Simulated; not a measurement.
# Li2S2O6F2, r2SCAN: a self-consistent calculation at fixed positions

Program: an electronic-structure code (development build), plane waves with its own PAW datasets. The cell is a slab in vacuum. It was generated, and needn't be a real material.

## Input

Lengths are in Å, energies in eV and positions fractional. Keys for the starting density, mixing and convergence are left out.

```yaml
crystal:
  lattice:
    - [5.041771, 0.0, 0.0]
    - [0.187734, 5.854643, 0.0]
    - [0.0, 0.0, 12.986948]
  atoms:
    - { symbol: Li, position: [0.113134, 0.034254, 0.362264] }
    - { symbol: Li, position: [0.040956, 0.733308, 0.197031] }
    - { symbol: S, position: [0.823695, 0.54678, 0.42329] }
    - { symbol: S, position: [0.300284, 0.226964, 0.149244] }
    - { symbol: O, position: [0.799664, 0.739832, 0.073843] }
    - { symbol: O, position: [0.264458, 0.455138, 0.180932] }
    - { symbol: O, position: [0.232055, 0.193126, 0.043119] }
    - { symbol: O, position: [0.862325, 0.299583, 0.372593] }
    - { symbol: F, position: [0.505669, 0.553083, 0.3956] }
    - { symbol: F, position: [0.627657, 0.195583, 0.152086] }
    - { symbol: O, position: [0.912501, 0.720767, 0.336121] }
    - { symbol: O, position: [0.207504, 0.021905, 0.222583] }
kpoints:
  mp_grid: { grid: [4, 3, 1], shift: [0.0, 0.5, 0.0] }
magnetization:
  spin_polarized: false
scf:
  occupations: { method: fermi_dirac }
  lower_state_search: "off"
hamiltonian:
  pseudopotentials: { kind: paw }
  xc: r2scan
basis:
  ecutwfc: 500
```

## Result

- Free energy: -7245.0531 eV per cell, -603.7544 eV per atom (its zero depends on the PAW datasets)
- Energy extrapolated to zero smearing: -7244.8422 eV per cell
- Valence electrons: 68
- k-points at the start of the run: 7
- Spin: not polarised

Electrons near each atom are the smooth valence density's integral over a sphere (radii in Å: Li 1.40, S 1.32, O 0.95, F 0.96). The spheres may overlap, only waves up to 11 Å⁻¹ are summed, and the values aren't ionic charges.

| Atom | Electrons |
|---|---|
| Li 1 | 3.07 |
| Li 2 | 3.46 |
| S 3 | 7.07 |
| S 4 | 9.39 |
| O 5 | 5.14 |
| O 6 | 6.02 |
| O 7 | 5.91 |
| O 8 | 5.75 |
| F 9 | 6.78 |
| F 10 | 6.76 |
| O 11 | 5.78 |
| O 12 | 5.79 |

Long-wave Fourier components of the smooth valence density, as its integral over the cell times exp(-iG·r), in electrons:

| h k l | d, Å | Re | Im |
|---|---|---|---|
| 0 0 1 | 12.987 | 3.45 | -46.7 |
| 0 0 2 | 6.494 | -5.30 | -2.31 |
| 0 1 0 | 5.855 | -6.60 | -7.11 |
| 0 1 1 | 5.337 | 5.76 | -4.68 |
| 0 1 -1 | 5.337 | 15.4 | -10.7 |
| 1 0 0 | 5.039 | 5.19 | -1.26 |
| 1 0 1 | 4.698 | -5.80 | -14.3 |
| 1 0 -1 | 4.698 | -0.09 | -6.15 |
| 0 1 2 | 4.348 | -13.6 | -9.15 |
| 0 1 -2 | 4.348 | 4.86 | 10.5 |
| 0 0 3 | 4.329 | -1.20 | -18.6 |
| 1 0 2 | 3.981 | -13.7 | 13.2 |
| 1 0 -2 | 3.981 | 8.64 | 0.82 |
| 1 1 0 | 3.881 | -5.82 | 0.14 |

This state isn't known to be the ground state.
